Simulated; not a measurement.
# Sr2H2I2, r2SCAN: a self-consistent calculation at fixed positions

Program: an electronic-structure code (development build), plane waves with its own PAW datasets. The cell is a known structure type with other elements put in, at an estimated volume, with no exact symmetry. It was generated, and needn't be a real material.

## Input

Lengths are in Å, energies in eV and positions fractional. Keys for the starting density, mixing and convergence are left out.

```yaml
crystal:
  lattice:
    - [4.56142785, 0.0960122, -0.1654155]
    - [0.0960122, 4.26039087, 0.06214496]
    - [-0.31978042, 0.12013742, 8.5829247]
  atoms:
    - { symbol: Sr, position: [0.038161, 0.464014, 0.19513] }
    - { symbol: Sr, position: [0.491497, 0.029419, 0.804969] }
    - { symbol: H, position: [0.036614, 0.04254, 0.992477] }
    - { symbol: H, position: [0.508529, 0.468244, 0.000336] }
    - { symbol: I, position: [0.03713, 0.540352, 0.70273] }
    - { symbol: I, position: [0.49189, 0.001603, 0.297233] }
kpoints:
  mp_grid: { grid: [4, 4, 2], shift: [0.5, 0.0, 0.0] }
magnetization:
  spin_polarized: false
scf:
  occupations: { method: fermi_dirac }
  lower_state_search: "off"
hamiltonian:
  pseudopotentials: { kind: paw }
  xc: r2scan
basis:
  ecutwfc: 500
```

## Result

- Free energy: -22204.7764 eV per cell, -3700.7961 eV per atom (its zero depends on the PAW datasets)
- Energy extrapolated to zero smearing: -22204.7764 eV per cell
- Valence electrons: 56
- k-points at the start of the run: 16
- Spin: not polarised

Electrons near each atom are the smooth valence density's integral over a sphere (radii in Å: Sr 1.40, H 0.66, I 1.40). The spheres may overlap, only waves up to 11 Å⁻¹ are summed, and the values aren't ionic charges.

| Atom | Electrons |
|---|---|
| Sr 1 | 8.01 |
| Sr 2 | 8.00 |
| H 3 | 0.62 |
| H 4 | 0.62 |
| I 5 | 15.22 |
| I 6 | 15.23 |

Long-wave Fourier components of the smooth valence density, as its integral over the cell times exp(-iG·r), in electrons:

| h k l | d, Å | Re | Im |
|---|---|---|---|
| 0 0 1 | 8.563 | -1.19 | 0.06 |
| 1 0 0 | 4.549 | -0.55 | -5.92 |
| 0 0 2 | 4.281 | -29.2 | 0.09 |
| 0 1 0 | 4.256 | 0.45 | 0.05 |
| 1 0 -1 | 4.147 | -1.12 | -12.3 |
| 1 0 1 | 3.899 | 1.11 | 12.5 |
| 0 1 1 | 3.859 | -3.39 | -14.3 |
| 0 1 -1 | 3.765 | 3.13 | 9.86 |
| 1 0 -2 | 3.240 | 1.99 | 21.8 |
| 1 1 0 | 3.180 | -28.2 | 4.96 |
| 0 1 2 | 3.066 | 1.09 | 16.5 |
| 1 -1 0 | 3.040 | -27.5 | -0.03 |
| 1 1 -1 | 3.010 | 9.47 | -2.53 |
| 1 0 2 | 3.008 | -1.25 | -13.7 |

This state isn't known to be the ground state.
